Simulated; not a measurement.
# Sc3Ni3F3, r2SCAN: a self-consistent calculation at fixed positions

Program: an electronic-structure code (development build), plane waves with its own PAW datasets. The cell is a known structure type with other elements put in, then strained and with its atoms displaced. It was generated, and needn't be a real material.

## Input

Lengths are in Å, energies in eV and positions fractional. Keys for the starting density, mixing and convergence are left out.

```yaml
crystal:
  lattice:
    - [2.970954, 5.394985, -0.021738]
    - [-3.197299, 5.525665, -0.004495]
    - [-0.010564, -0.00928, 3.757642]
  atoms:
    - { symbol: Sc, position: [0.565328, 0.447665, 0.439402] }
    - { symbol: Sc, position: [0.42251, 0.96601, 0.519798] }
    - { symbol: Sc, position: [0.01386, 0.53548, 0.442731] }
    - { symbol: Ni, position: [0.239421, 0.775597, 0.998477] }
    - { symbol: Ni, position: [0.778902, 0.9889, 0.993341] }
    - { symbol: Ni, position: [0.998988, 0.242072, 0.053539] }
    - { symbol: F, position: [0.649738, 0.712236, 0.004179] }
    - { symbol: F, position: [0.343382, 0.343264, 0.012826] }
    - { symbol: F, position: [0.984204, 0.003468, 0.457691] }
kpoints:
  mp_grid: { grid: [4, 4, 5], shift: [0.0, 0.0, 0.0] }
magnetization:
  spin_polarized: false
scf:
  occupations: { method: tetrahedron }
  lower_state_search: "off"
hamiltonian:
  pseudopotentials: { kind: paw }
  xc: r2scan
basis:
  ecutwfc: 500
```

## Result

- Free energy: -26385.0446 eV per cell, -2931.6716 eV per atom (its zero depends on the PAW datasets)
- Valence electrons: 108
- k-points at the start of the run: 42
- Spin: not polarised

Electrons near each atom are the smooth valence density's integral over a sphere (radii in Å: Sc 1.40, Ni 1.38, F 0.96). The spheres may overlap, only waves up to 11 Å⁻¹ are summed, and the values aren't ionic charges.

| Atom | Electrons |
|---|---|
| Sc 1 | 9.48 |
| Sc 2 | 9.46 |
| Sc 3 | 9.50 |
| Ni 4 | 17.60 |
| Ni 5 | 17.46 |
| Ni 6 | 17.67 |
| F 7 | 6.70 |
| F 8 | 6.69 |
| F 9 | 6.70 |

Long-wave Fourier components of the smooth valence density, as its integral over the cell times exp(-iG·r), in electrons:

| h k l | d, Å | Re | Im |
|---|---|---|---|
| 0 1 0 | 5.466 | 12.7 | 2.68 |
| 1 1 0 | 5.457 | 12.5 | -3.96 |
| 1 0 0 | 5.273 | 12.4 | -1.03 |
| 0 0 1 | 3.758 | 28.9 | -10.8 |
| 1 2 0 | 3.192 | 1.37 | 13.0 |
| 1 1 -1 | 3.102 | 13.5 | 4.75 |
| 0 1 1 | 3.100 | 6.76 | 6.21 |
| 0 1 -1 | 3.093 | 17.7 | -2.91 |
| 1 1 1 | 3.087 | 5.97 | 0.64 |
| 1 -1 0 | 3.082 | -1.40 | 20.1 |
| 2 1 0 | 3.077 | -5.90 | -12.7 |
| 1 0 -1 | 3.071 | 9.41 | 6.63 |
| 1 0 1 | 3.050 | 10.6 | -5.99 |
| 0 2 0 | 2.733 | 1.18 | 10.4 |

This state isn't known to be the ground state.
